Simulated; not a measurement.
# PB, PBE: a self-consistent calculation at fixed positions

Program: an electronic-structure code (development build), plane waves with its own PAW datasets. The system is an isolated atom, molecule or cluster in a periodic box.

## Input

Lengths are in Å, energies in eV and positions fractional. Keys for the starting density, mixing and convergence are left out.

```yaml
crystal:
  lattice:
    - [10.566913, 0.0, 0.0]
    - [0.0, 10.566913, 0.0]
    - [0.0, 0.0, 10.566913]
  atoms:
    - { symbol: P, position: [0.5, 0.5, 0.423783027], spin: 2.0 }
    - { symbol: B, position: [0.5, 0.5, 0.576216973], spin: 2.0 }
kpoints:
  mp_grid: { grid: [1, 1, 1], shift: [0.0, 0.0, 0.0] }
magnetization:
  spin_polarized: true
scf:
  occupations: { method: fermi_dirac }
hamiltonian:
  pseudopotentials: { kind: paw }
  xc: pbe
basis:
  ecutwfc: 420
```

## Result

- Free energy: -905.4700 eV per cell, -452.7350 eV per atom (its zero depends on the PAW datasets)
- Energy extrapolated to zero smearing: -905.3870 eV per cell
- Valence electrons: 8
- k-points at the start of the run: 1
- Spin: collinear
- Total spin moment of the cell: about 1.8 μB

Electrons near each atom are the smooth valence density's integral over a sphere (radii in Å: P 1.39, B 1.15). The spheres may overlap, only waves up to 11 Å⁻¹ are summed, and the values aren't ionic charges. The spin moments are the program's own, from other spheres that don't overlap.

| Atom | Electrons | Spin moment, μB |
|---|---|---|
| P 1 | 4.57 | 0.12 |
| B 2 | 2.71 | 0.34 |

Long-wave Fourier components of the smooth valence density, as its integral over the cell times exp(-iG·r), in electrons:

| h k l | d, Å | Re | Im |
|---|---|---|---|
| 0 0 1 | 10.567 | -6.55 | -0.83 |
| 0 1 0 | 10.567 | -7.37 | 0.00 |
| 1 0 0 | 10.567 | -7.37 | 0.00 |
| 0 1 1 | 7.472 | 6.04 | 0.75 |
| 0 1 -1 | 7.472 | 6.04 | -0.75 |
| 1 0 1 | 7.472 | 6.04 | 0.75 |
| 1 0 -1 | 7.472 | 6.04 | -0.75 |
| 1 1 0 | 7.472 | 6.79 | 0.00 |
| 1 -1 0 | 7.472 | 6.79 | 0.00 |
| 1 1 1 | 6.101 | -5.57 | -0.68 |
| 1 1 -1 | 6.101 | -5.57 | 0.68 |
| 1 -1 1 | 6.101 | -5.57 | -0.68 |
| 1 -1 -1 | 6.101 | -5.57 | 0.68 |
| 0 0 2 | 5.284 | 3.43 | 1.07 |

This state isn't known to be the ground state.
